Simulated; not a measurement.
# Tl4Ni4Au2InYb, PBE: a self-consistent calculation at fixed positions

Program: an electronic-structure code (development build), plane waves with its own PAW datasets. The cell is a stack of two films. It was generated, and needn't be a real material.

## Input

Lengths are in Å, energies in eV and positions fractional. Keys for the starting density, mixing and convergence are left out.

```yaml
crystal:
  lattice:
    - [4.68382, 0.006134, -0.084191]
    - [-2.347222, -4.065607, 0.006121]
    - [-0.268474, 0.132466, 15.433189]
  atoms:
    - { symbol: Tl, position: [0.283448, 0.963069, 0.29968] }
    - { symbol: Tl, position: [0.252742, 0.905149, 0.651828] }
    - { symbol: Tl, position: [0.900118, 0.266129, 0.123067] }
    - { symbol: Tl, position: [0.91717, 0.245138, 0.451677] }
    - { symbol: Ni, position: [0.615425, 0.625619, 0.212982] }
    - { symbol: Ni, position: [0.600232, 0.628045, 0.559184] }
    - { symbol: Ni, position: [0.549246, 0.533908, 0.039476] }
    - { symbol: Ni, position: [0.534452, 0.568458, 0.381372] }
    - { symbol: Au, position: [0.863692, 0.34023, 0.705042] }
    - { symbol: Au, position: [0.231655, 0.064793, 0.879384] }
    - { symbol: In, position: [0.923944, 0.342163, 0.933755] }
    - { symbol: Yb, position: [0.637736, 0.669586, 0.803651] }
kpoints:
  mp_grid: { grid: [5, 5, 2], shift: [0.5, 0.0, 0.0] }
magnetization:
  spin_polarized: false
scf:
  occupations: { method: fermi_dirac }
  lower_state_search: "off"
hamiltonian:
  pseudopotentials: { kind: paw }
  xc: pbe
basis:
  ecutwfc: 420
```

## Result

- Free energy: -114823.1541 eV per cell, -9568.5962 eV per atom (its zero depends on the PAW datasets)
- Energy extrapolated to zero smearing: -114822.9489 eV per cell
- Valence electrons: 199
- k-points at the start of the run: 26
- Spin: not polarised

Electrons near each atom are the smooth valence density's integral over a sphere (radii in Å: Tl 1.40, Ni 1.38, Au 1.40, In 1.40, Yb 1.40). The spheres may overlap, only waves up to 11 Å⁻¹ are summed, and the values aren't ionic charges.

| Atom | Electrons |
|---|---|
| Tl 1 | 11.21 |
| Tl 2 | 11.40 |
| Tl 3 | 11.23 |
| Tl 4 | 11.19 |
| Ni 5 | 17.19 |
| Ni 6 | 17.09 |
| Ni 7 | 17.15 |
| Ni 8 | 17.28 |
| Au 9 | 17.98 |
| Au 10 | 17.97 |
| In 11 | 11.53 |
| Yb 12 | 22.15 |

Long-wave Fourier components of the smooth valence density, as its integral over the cell times exp(-iG·r), in electrons:

| h k l | d, Å | Re | Im |
|---|---|---|---|
| 0 0 1 | 15.424 | 5.21 | 16.4 |
| 0 0 2 | 7.712 | -13.0 | 11.2 |
| 0 0 3 | 5.141 | -3.30 | -2.80 |
| 0 1 0 | 4.062 | -43.6 | 11.6 |
| 1 -1 0 | 4.062 | 44.8 | 2.46 |
| 1 0 0 | 4.051 | -33.2 | 34.4 |
| 1 0 -1 | 3.957 | 8.32 | -17.8 |
| 1 -1 -1 | 3.949 | -3.16 | 6.43 |
| 0 1 -1 | 3.945 | -4.40 | -21.9 |
| 0 1 1 | 3.911 | 3.19 | -3.98 |
| 1 -1 1 | 3.907 | 13.1 | -19.1 |
| 1 0 1 | 3.881 | 4.12 | 15.1 |
| 0 0 4 | 3.856 | -10.7 | -3.24 |
| 1 0 -2 | 3.646 | -14.0 | -0.02 |

This state isn't known to be the ground state.
